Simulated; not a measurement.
# Na2Te, r2SCANh: a self-consistent calculation at fixed positions

Program: an electronic-structure code (development build), plane waves with its own PAW datasets. The cell matches entry 1538741 of the Crystallography Open Database, at 0.968 times its volume per atom.

## Input

Lengths are in Å, energies in eV and positions fractional. Keys for the starting density, mixing and convergence are left out.

```yaml
crystal:
  lattice:
    - [0.0, 3.625997, 3.625997]
    - [3.625997, 0.0, 3.625997]
    - [3.625997, 3.625997, 0.0]
  atoms:
    - { symbol: Na, position: [0.25, 0.25, 0.25] }
    - { symbol: Na, position: [0.75, 0.75, 0.75] }
    - { symbol: Te, position: [0.0, 0.0, 0.0] }
kpoints:
  mp_grid: { grid: [3, 3, 3], shift: [0, 0, 0] }
magnetization:
  spin_polarized: false
scf:
  occupations: { method: cold, width: 0.19 }
hamiltonian:
  pseudopotentials: { kind: paw }
  xc: r2scanh
basis:
  ecutwfc: 500
```

## Result

The hybrid ran on the mesh above. Its free energy and density were then corrected to a 4×4×4 mesh, by adding the change that an r2SCAN run showed between the two meshes.

- Free energy: -9975.2678 eV per cell, -3325.0893 eV per atom (its zero depends on the PAW datasets)
- Valence electrons: 34
- k-points at the start of the run: 4
- Spin: not polarised

Electrons near each atom are the smooth valence density's integral over a sphere (radii in Å: Na 1.40, Te 1.40). The spheres may overlap, only waves up to 11 Å⁻¹ are summed, and the values aren't ionic charges.

| Atom | Electrons |
|---|---|
| Na 1 | 8.24 |
| Na 2 | 8.24 |
| Te 3 | 14.21 |

Long-wave Fourier components of the smooth valence density, as its integral over the cell times exp(-iG·r), in electrons:

| h k l | d, Å | Re | Im |
|---|---|---|---|
| 0 0 1 | 4.187 | 12.1 | 0.00 |
| 0 1 0 | 4.187 | 12.1 | 0.00 |
| 1 0 0 | 4.187 | 12.1 | 0.00 |
| 1 1 1 | 4.187 | 12.1 | 0.00 |
| 0 1 1 | 3.626 | -3.25 | 0.00 |
| 1 0 1 | 3.626 | -3.25 | 0.00 |
| 1 1 0 | 3.626 | -3.25 | 0.00 |
| 0 1 -1 | 2.564 | 20.4 | 0.00 |
| 1 0 -1 | 2.564 | 20.4 | 0.00 |
| 1 1 2 | 2.564 | 20.4 | 0.00 |
| 1 2 1 | 2.564 | 20.4 | 0.00 |
| 1 -1 0 | 2.564 | 20.4 | 0.00 |
| 2 1 1 | 2.564 | 20.4 | 0.00 |
| 0 1 2 | 2.187 | 6.60 | 0.00 |

This state isn't known to be the ground state.
